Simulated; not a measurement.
# O2SeCa2, r2SCAN: a self-consistent calculation at fixed positions

Program: an electronic-structure code (development build), plane waves with its own PAW datasets. The cell is a known structure type with other elements put in, then strained and with its atoms displaced. It was generated, and needn't be a real material.

## Input

Lengths are in Å, energies in eV and positions fractional. Keys for the starting density, mixing and convergence are left out.

```yaml
crystal:
  lattice:
    - [1.906396, 3.358163, 0.061323]
    - [-1.906112, 3.357999, 0.063594]
    - [-0.00399, 0.126733, 6.824212]
  atoms:
    - { symbol: O, position: [0.318725, 0.379448, 0.612586] }
    - { symbol: O, position: [0.600965, 0.684904, 0.359595] }
    - { symbol: Se, position: [0.950813, 0.061243, 0.011884] }
    - { symbol: Ca, position: [0.308107, 0.277561, 0.214117] }
    - { symbol: Ca, position: [0.729515, 0.612789, 0.740945] }
kpoints:
  mp_grid: { grid: [5, 5, 3], shift: [0.0, 0.0, 0.5] }
magnetization:
  spin_polarized: false
scf:
  occupations: { method: fermi_dirac }
  lower_state_search: "off"
hamiltonian:
  pseudopotentials: { kind: paw }
  xc: r2scan
basis:
  ecutwfc: 500
```

## Result

- Free energy: -10260.4598 eV per cell, -2052.0920 eV per atom (its zero depends on the PAW datasets)
- Energy extrapolated to zero smearing: -10260.3401 eV per cell
- Valence electrons: 48
- k-points at the start of the run: 38
- Spin: not polarised

Electrons near each atom are the smooth valence density's integral over a sphere (radii in Å: O 0.95, Se 1.40, Ca 1.40). The spheres may overlap, only waves up to 11 Å⁻¹ are summed, and the values aren't ionic charges.

| Atom | Electrons |
|---|---|
| O 1 | 5.47 |
| O 2 | 5.44 |
| Se 3 | 15.32 |
| Ca 4 | 8.79 |
| Ca 5 | 8.64 |

Long-wave Fourier components of the smooth valence density, as its integral over the cell times exp(-iG·r), in electrons:

| h k l | d, Å | Re | Im |
|---|---|---|---|
| 0 0 1 | 6.821 | 8.07 | -1.62 |
| 0 0 2 | 3.410 | -0.23 | -5.25 |
| 1 1 0 | 3.356 | 0.42 | -2.99 |
| 1 0 0 | 3.315 | 2.32 | 2.38 |
| 0 1 0 | 3.315 | -0.24 | -5.37 |
| 1 1 1 | 3.057 | 13.2 | 0.28 |
| 0 1 1 | 3.005 | 9.51 | -10.7 |
| 1 0 1 | 3.002 | 7.88 | 5.25 |
| 1 1 -1 | 2.968 | 10.4 | -1.05 |
| 1 0 -1 | 2.962 | 19.3 | 1.23 |
| 0 1 -1 | 2.959 | 17.8 | -0.98 |
| 1 1 2 | 2.438 | 22.9 | 3.24 |
| 0 1 2 | 2.400 | 4.59 | -2.74 |
| 1 0 2 | 2.398 | 4.74 | -0.69 |

This state isn't known to be the ground state.
